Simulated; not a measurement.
# Li3LaBi2, r2SCAN: a self-consistent calculation at fixed positions

Program: an electronic-structure code (development build), plane waves with its own PAW datasets. The cell is strained, with displaced atoms. It was generated, and needn't be a real material.

## Input

Lengths are in Å, energies in eV and positions fractional. Keys for the starting density, mixing and convergence are left out.

```yaml
crystal:
  lattice:
    - [4.708509, 0.034197, 0.123539]
    - [-2.324639, 4.045317, -0.114302]
    - [0.198227, -0.097332, 7.380626]
  atoms:
    - { symbol: Li, position: [0.348778, 0.66289, 0.670727] }
    - { symbol: Li, position: [0.667699, 0.38913, 0.355493] }
    - { symbol: Li, position: [0.027876, 0.008153, 0.482533] }
    - { symbol: La, position: [0.982672, 0.010106, 0.012246] }
    - { symbol: Bi, position: [0.302039, 0.651608, 0.267775] }
    - { symbol: Bi, position: [0.594112, 0.285555, 0.735319] }
kpoints:
  mp_grid: { grid: [5, 5, 3], shift: [0.5, 0.5, 0.0] }
magnetization:
  spin_polarized: false
scf:
  occupations: { method: fermi_dirac }
  lower_state_search: "off"
hamiltonian:
  pseudopotentials: { kind: paw }
  xc: r2scan
basis:
  ecutwfc: 500
```

## Result

- Free energy: -31706.9827 eV per cell, -5284.4971 eV per atom (its zero depends on the PAW datasets)
- Energy extrapolated to zero smearing: -31706.9790 eV per cell
- Valence electrons: 50
- k-points at the start of the run: 38
- Spin: not polarised

Electrons near each atom are the smooth valence density's integral over a sphere (radii in Å: Li 1.40, La 1.40, Bi 1.40). The spheres may overlap, only waves up to 11 Å⁻¹ are summed, and the values aren't ionic charges.

| Atom | Electrons |
|---|---|
| Li 1 | 2.83 |
| Li 2 | 2.82 |
| Li 3 | 2.55 |
| La 4 | 8.15 |
| Bi 5 | 13.10 |
| Bi 6 | 13.09 |

Long-wave Fourier components of the smooth valence density, as its integral over the cell times exp(-iG·r), in electrons:

| h k l | d, Å | Re | Im |
|---|---|---|---|
| 0 0 1 | 7.371 | 0.68 | -0.69 |
| 1 0 0 | 4.098 | -6.37 | -3.72 |
| 0 1 0 | 4.061 | -3.09 | -1.73 |
| 1 -1 0 | 4.043 | -3.11 | -0.67 |
| 0 0 2 | 3.686 | -13.4 | 0.27 |
| 1 -1 1 | 3.636 | 18.2 | 2.58 |
| 1 0 1 | 3.633 | -6.01 | -4.63 |
| 0 1 -1 | 3.598 | -8.91 | -3.33 |
| 1 0 -1 | 3.532 | 16.4 | 6.72 |
| 0 1 1 | 3.517 | 19.3 | 2.78 |
| 1 -1 -1 | 3.459 | -8.41 | 0.32 |
| 1 -1 2 | 2.808 | 13.1 | 0.48 |
| 1 0 2 | 2.786 | 13.7 | 3.64 |
| 0 1 -2 | 2.766 | 11.7 | 1.61 |

This state isn't known to be the ground state.
